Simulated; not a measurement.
# Rb2Ru4, r2SCAN: a self-consistent calculation at fixed positions

Program: an electronic-structure code (development build), plane waves with its own PAW datasets. The cell is a known structure type with other elements put in, then strained and with its atoms displaced. It was generated, and needn't be a real material.

## Input

Lengths are in Å, energies in eV and positions fractional. Keys for the starting density, mixing and convergence are left out.

```yaml
crystal:
  lattice:
    - [-0.216429, 4.292613, 4.308518]
    - [3.885334, 0.079358, 4.012731]
    - [3.947387, 4.058879, 0.017305]
  atoms:
    - { symbol: Rb, position: [0.987067, 0.999796, 0.997295] }
    - { symbol: Rb, position: [0.240161, 0.263705, 0.241148] }
    - { symbol: Ru, position: [0.61727, 0.630864, 0.626433] }
    - { symbol: Ru, position: [0.124644, 0.628228, 0.627062] }
    - { symbol: Ru, position: [0.626274, 0.624823, 0.12347] }
    - { symbol: Ru, position: [0.618406, 0.111411, 0.62713] }
kpoints:
  mp_grid: { grid: [4, 4, 4], shift: [0.0, 0.5, 0.5] }
magnetization:
  spin_polarized: false
scf:
  occupations: { method: fermi_dirac }
  lower_state_search: "off"
hamiltonian:
  pseudopotentials: { kind: paw }
  xc: r2scan
basis:
  ecutwfc: 500
```

## Result

- Free energy: -30109.3957 eV per cell, -5018.2326 eV per atom (its zero depends on the PAW datasets)
- Energy extrapolated to zero smearing: -30109.1411 eV per cell
- Valence electrons: 82
- k-points at the start of the run: 32
- Spin: not polarised

Electrons near each atom are the smooth valence density's integral over a sphere (radii in Å: Rb 1.40, Ru 1.40). The spheres may overlap, only waves up to 11 Å⁻¹ are summed, and the values aren't ionic charges.

| Atom | Electrons |
|---|---|
| Rb 1 | 7.57 |
| Rb 2 | 7.57 |
| Ru 3 | 14.80 |
| Ru 4 | 14.76 |
| Ru 5 | 14.80 |
| Ru 6 | 14.81 |

Long-wave Fourier components of the smooth valence density, as its integral over the cell times exp(-iG·r), in electrons:

| h k l | d, Å | Re | Im |
|---|---|---|---|
| 1 0 0 | 5.023 | -12.4 | 11.8 |
| 1 1 1 | 4.680 | -11.3 | -11.9 |
| 0 0 1 | 4.662 | -11.1 | 12.4 |
| 0 1 0 | 4.568 | -11.0 | 13.1 |
| 1 1 0 | 4.136 | -1.28 | 0.53 |
| 1 0 1 | 4.125 | 0.94 | -0.06 |
| 0 1 1 | 4.016 | -1.94 | 0.22 |
| 2 1 1 | 3.035 | 8.12 | 2.37 |
| 1 0 -1 | 2.981 | 8.11 | 1.39 |
| 1 -1 0 | 2.928 | 7.89 | 1.87 |
| 1 1 2 | 2.830 | 7.54 | 1.22 |
| 0 1 -1 | 2.819 | 7.55 | -1.75 |
| 1 2 1 | 2.791 | 7.64 | -1.72 |
| 2 1 0 | 2.597 | 15.8 | 14.9 |

This state isn't known to be the ground state.
